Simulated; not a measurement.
# Sn2Rb4I12, a composed functional: a self-consistent calculation at fixed positions

Program: an electronic-structure code (development build), plane waves with its own PAW datasets. The cell is a crystal's, with a point defect. It was generated, and needn't be a real material. It carries a charge of +1 e.

## Input

Lengths are in Å, energies in eV and positions fractional. Keys for the starting density, mixing and convergence are left out.

```yaml
crystal:
  lattice:
    - [-5.777478, -0.063873, 5.71272]
    - [5.802812, 0.07998, 5.738054]
    - [0.143853, 11.500177, 0.016107]
  atoms:
    - { symbol: Sn, position: [0.954785, 0.01503, 0.006261] }
    - { symbol: Sn, position: [0.526321, 0.544309, 0.488998] }
    - { symbol: Rb, position: [0.98915, 0.537195, 0.255472] }
    - { symbol: I, position: [0.513017, 0.006959, 0.755534] }
    - { symbol: Rb, position: [0.979747, 0.472472, 0.705567] }
    - { symbol: Rb, position: [0.561662, 0.997261, 0.269114] }
    - { symbol: I, position: [0.291008, 0.675819, 0.495529] }
    - { symbol: I, position: [0.722212, 0.283016, 0.999042] }
    - { symbol: I, position: [0.023007, 0.015983, 0.26247] }
    - { symbol: I, position: [0.51027, 0.548593, 0.76598] }
    - { symbol: I, position: [0.214675, 0.769901, 0.9973] }
    - { symbol: I, position: [0.711051, 0.252639, 0.518413] }
    - { symbol: I, position: [0.991525, 0.056746, 0.754127] }
    - { symbol: I, position: [0.53317, 0.490049, 0.283051] }
    - { symbol: Rb, position: [0.281505, 0.254982, 0.024477] }
    - { symbol: I, position: [0.728676, 0.771734, 0.525476] }
    - { symbol: I, position: [0.27657, 0.296263, 0.489858] }
    - { symbol: I, position: [0.758919, 0.732385, 0.987162] }
kpoints:
  mp_grid: { grid: [3, 3, 2], shift: [0.0, 0.0, 0.5] }
magnetization:
  spin_polarized: false
scf:
  occupations: { method: fermi_dirac }
  lower_state_search: "off"
hamiltonian:
  pseudopotentials: { kind: paw }
  xc: { exchange: r2scan, correlation: pbe }
total_charge: 1
basis:
  ecutwfc: 500
```

## Result

- Free energy: -115532.5400 eV per cell, -6418.4744 eV per atom (its zero depends on the PAW datasets)
- Energy extrapolated to zero smearing: -115532.3699 eV per cell
- Valence electrons: 267
- k-points at the start of the run: 9
- Spin: not polarised

Electrons near each atom are the smooth valence density's integral over a sphere (radii in Å: Sn 1.40, Rb 1.40, I 1.40). The spheres may overlap, only waves up to 11 Å⁻¹ are summed, and the values aren't ionic charges.

| Atom | Electrons |
|---|---|
| Sn 1 | 12.03 |
| Sn 2 | 12.87 |
| Rb 3 | 7.44 |
| I 4 | 14.93 |
| Rb 5 | 7.46 |
| Rb 6 | 7.44 |
| I 7 | 15.48 |
| I 8 | 15.08 |
| I 9 | 15.07 |
| I 10 | 15.04 |
| I 11 | 15.08 |
| I 12 | 15.11 |
| I 13 | 15.05 |
| I 14 | 15.31 |
| Rb 15 | 7.45 |
| I 16 | 15.21 |
| I 17 | 15.15 |
| I 18 | 15.08 |

Long-wave Fourier components of the smooth valence density, as the integral over the cell of the density times exp(-iG·r), in electrons:

| h k l | d, Å | Re | Im |
|---|---|---|---|
| 0 0 1 | 11.498 | -13.4 | 10.2 |
| 0 1 0 | 8.159 | -4.43 | 5.77 |
| 1 0 0 | 8.124 | -20.0 | 22.5 |
| 0 1 1 | 6.716 | 31.3 | 14.6 |
| 1 0 -1 | 6.684 | 41.4 | 17.8 |
| 0 1 -1 | 6.593 | 33.9 | -2.69 |
| 1 0 1 | 6.587 | 27.3 | -0.12 |
| 1 -1 0 | 5.789 | 41.2 | 9.35 |
| 0 0 2 | 5.749 | 39.2 | 7.68 |
| 1 1 0 | 5.725 | 52.0 | -0.33 |
| 1 -1 -1 | 5.223 | 2.74 | -10.5 |
| 1 1 1 | 5.131 | 15.4 | -12.8 |
| 1 1 -1 | 5.120 | 0.37 | 6.06 |
| 1 -1 1 | 5.119 | -22.7 | -30.8 |

This state isn't known to be the ground state.
